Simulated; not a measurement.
# GeS4SrLi2, r2SCAN: a self-consistent calculation at fixed positions

Program: an electronic-structure code (development build), plane waves with its own PAW datasets. The cell is a slab in vacuum. It was generated, and needn't be a real material.

## Input

Lengths are in Å, energies in eV and positions fractional. Keys for the starting density, mixing and convergence are left out.

```yaml
crystal:
  lattice:
    - [6.164375, 0.0, 0.0]
    - [0.150556, 9.42304, 0.0]
    - [0.0, 0.0, 19.29377277]
  atoms:
    - { symbol: Ge, position: [0.929016, 0.371427, 0.44642722] }
    - { symbol: S, position: [0.615942, 0.73593, 0.5503934] }
    - { symbol: S, position: [0.572123, 0.4327, 0.44146133] }
    - { symbol: S, position: [0.64689, 0.077347, 0.55919067] }
    - { symbol: S, position: [0.984478, 0.390232, 0.55944335] }
    - { symbol: Sr, position: [0.908647, 0.908251, 0.44055666] }
    - { symbol: Li, position: [0.402881, 0.670223, 0.44702145] }
    - { symbol: Li, position: [0.39897, 0.14638, 0.4516553] }
kpoints:
  mp_grid: { grid: [3, 2, 1], shift: [0.0, 0.5, 0.0] }
magnetization:
  spin_polarized: false
scf:
  occupations: { method: fermi_dirac }
  lower_state_search: "off"
hamiltonian:
  pseudopotentials: { kind: paw }
  xc: r2scan
efield:
  axis: 3
  dipole_correction: true
basis:
  ecutwfc: 500
```

## Result

- Free energy: -11889.8648 eV per cell, -1486.2331 eV per atom (its zero depends on the PAW datasets)
- Energy extrapolated to zero smearing: -11889.7675 eV per cell
- Valence electrons: 54
- k-points at the start of the run: 3
- Spin: not polarised

Electrons near each atom are the smooth valence density's integral over a sphere (radii in Å: Ge 1.40, S 1.32, Sr 1.40, Li 1.40). The spheres may overlap, only waves up to 11 Å⁻¹ are summed, and the values aren't ionic charges.

| Atom | Electrons |
|---|---|
| Ge 1 | 12.87 |
| S 2 | 4.91 |
| S 3 | 5.22 |
| S 4 | 4.89 |
| S 5 | 5.08 |
| Sr 6 | 7.89 |
| Li 7 | 2.51 |
| Li 8 | 2.29 |

Long-wave Fourier components of the smooth valence density, as its integral over the cell times exp(-iG·r), in electrons:

| h k l | d, Å | Re | Im |
|---|---|---|---|
| 0 0 1 | 19.294 | -49.7 | -5.61 |
| 0 0 2 | 9.647 | 38.2 | 10.1 |
| 0 1 0 | 9.423 | -6.71 | -7.68 |
| 0 1 1 | 8.467 | 4.47 | 9.51 |
| 0 1 -1 | 8.467 | 8.06 | 4.66 |
| 0 1 2 | 6.741 | -1.64 | -9.84 |
| 0 1 -2 | 6.741 | -8.42 | -1.07 |
| 0 0 3 | 6.431 | -22.8 | -12.9 |
| 1 0 0 | 6.164 | 7.15 | 16.9 |
| 1 0 1 | 5.871 | -6.02 | -19.1 |
| 1 0 -1 | 5.871 | -7.21 | -12.0 |
| 0 1 3 | 5.312 | -1.34 | 8.76 |
| 0 1 -3 | 5.312 | 7.86 | -2.36 |
| 1 1 0 | 5.196 | -3.13 | -7.97 |

This state isn't known to be the ground state.
